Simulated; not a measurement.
# SeCd, HSE06: a self-consistent calculation at fixed positions

Program: an electronic-structure code (development build), plane waves with its own PAW datasets. The cell is a known structure type with other elements put in, at an estimated volume. It was generated, and needn't be a real material.

## Input

Lengths are in Å, energies in eV and positions fractional. Keys for the starting density, mixing and convergence are left out.

```yaml
crystal:
  lattice:
    - [0.0, 2.791533, 2.791533]
    - [2.791533, 0.0, 2.791533]
    - [2.791533, 2.791533, 0.0]
  atoms:
    - { symbol: Se, position: [0.0, 0.0, 0.0] }
    - { symbol: Cd, position: [0.5, 0.5, 0.5] }
kpoints:
  mp_grid: { grid: [3, 3, 3], shift: [0, 0, 0] }
magnetization:
  spin_polarized: false
scf:
  occupations: { method: fermi_dirac }
hamiltonian:
  pseudopotentials: { kind: paw }
  xc: hse06
basis:
  ecutwfc: 420
```

## Result

The hybrid ran on the mesh above. Its free energy and density were then corrected to a 6×6×6 mesh, by adding the change that a PBE run showed between the two meshes.

- Free energy: -13729.8514 eV per cell, -6864.9257 eV per atom (its zero depends on the PAW datasets)
- Valence electrons: 36
- k-points at the start of the run: 4
- Spin: not polarised

Electrons near each atom are the smooth valence density's integral over a sphere (radii in Å: Se 1.40, Cd 1.40). The spheres may overlap, only waves up to 11 Å⁻¹ are summed, and the values aren't ionic charges.

| Atom | Electrons |
|---|---|
| Se 1 | 15.08 |
| Cd 2 | 18.61 |

Long-wave Fourier components of the smooth valence density, as its integral over the cell times exp(-iG·r), in electrons:

| h k l | d, Å | Re | Im |
|---|---|---|---|
| 0 0 1 | 3.223 | -2.63 | 0.00 |
| 0 1 0 | 3.223 | -2.63 | 0.00 |
| 1 0 0 | 3.223 | -2.63 | 0.00 |
| 1 1 1 | 3.223 | -2.63 | 0.00 |
| 0 1 1 | 2.792 | 23.2 | 0.00 |
| 1 0 1 | 2.792 | 23.2 | 0.00 |
| 1 1 0 | 2.792 | 23.2 | 0.00 |
| 0 1 -1 | 1.974 | 16.8 | 0.00 |
| 1 0 -1 | 1.974 | 16.8 | 0.00 |
| 1 1 2 | 1.974 | 16.8 | 0.00 |
| 1 -1 0 | 1.974 | 16.8 | 0.00 |
| 1 2 1 | 1.974 | 16.8 | 0.00 |
| 2 1 1 | 1.974 | 16.8 | 0.00 |
| 0 1 2 | 1.683 | -0.88 | 0.00 |

This state isn't known to be the ground state.
